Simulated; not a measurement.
# YHg5, PBE: a self-consistent calculation at fixed positions

Program: an electronic-structure code (development build), plane waves with its own PAW datasets. The cell is a known structure type with other elements put in, then strained and with its atoms displaced. It was generated, and needn't be a real material.

## Input

Lengths are in Å, energies in eV and positions fractional. Keys for the starting density, mixing and convergence are left out.

```yaml
crystal:
  lattice:
    - [3.215559, 5.481225, -0.03503]
    - [-3.116462, 5.424011, -0.011595]
    - [-0.018412, -0.021149, 4.926951]
  atoms:
    - { symbol: "Y", position: [0.01985, 0.969367, 0.96631] }
    - { symbol: Hg, position: [0.435817, 0.566312, 0.483906] }
    - { symbol: Hg, position: [0.500248, 0.99024, 0.558194] }
    - { symbol: Hg, position: [0.065226, 0.493525, 0.506437] }
    - { symbol: Hg, position: [0.309184, 0.336178, 0.991565] }
    - { symbol: Hg, position: [0.619506, 0.642739, 0.027688] }
kpoints:
  mp_grid: { grid: [3, 4, 4], shift: [0.5, 0.5, 0.0] }
magnetization:
  spin_polarized: false
scf:
  occupations: { method: fermi_dirac }
  lower_state_search: "off"
hamiltonian:
  pseudopotentials: { kind: paw }
  xc: pbe
basis:
  ecutwfc: 420
```

## Result

- Free energy: -72914.7255 eV per cell, -12152.4543 eV per atom (its zero depends on the PAW datasets)
- Energy extrapolated to zero smearing: -72914.6590 eV per cell
- Valence electrons: 111
- k-points at the start of the run: 24
- Spin: not polarised

Electrons near each atom are the smooth valence density's integral over a sphere (radii in Å: Y 1.40, Hg 1.40). The spheres may overlap, only waves up to 11 Å⁻¹ are summed, and the values aren't ionic charges.

| Atom | Electrons |
|---|---|
| Y 1 | 8.61 |
| Hg 2 | 18.66 |
| Hg 3 | 18.55 |
| Hg 4 | 18.63 |
| Hg 5 | 18.61 |
| Hg 6 | 18.57 |

Long-wave Fourier components of the smooth valence density, as its integral over the cell times exp(-iG·r), in electrons:

| h k l | d, Å | Re | Im |
|---|---|---|---|
| 1 0 0 | 5.519 | -27.9 | -18.9 |
| 1 1 0 | 5.452 | -19.6 | 1.94 |
| 0 1 0 | 5.433 | -27.1 | 7.58 |
| 0 0 1 | 4.927 | -8.09 | 4.58 |
| 1 0 -1 | 3.695 | 1.66 | 7.22 |
| 1 1 -1 | 3.671 | 11.9 | -0.49 |
| 1 0 1 | 3.656 | 6.07 | 6.36 |
| 0 1 1 | 3.653 | 6.32 | 2.25 |
| 0 1 -1 | 3.646 | 1.08 | -14.4 |
| 1 1 1 | 3.640 | 5.57 | -12.6 |
| 2 1 0 | 3.177 | 19.2 | 17.2 |
| 1 -1 0 | 3.166 | 14.9 | 18.4 |
| 1 2 0 | 3.128 | 16.3 | 9.85 |
| 2 0 0 | 2.759 | 24.2 | -5.04 |

This state isn't known to be the ground state.
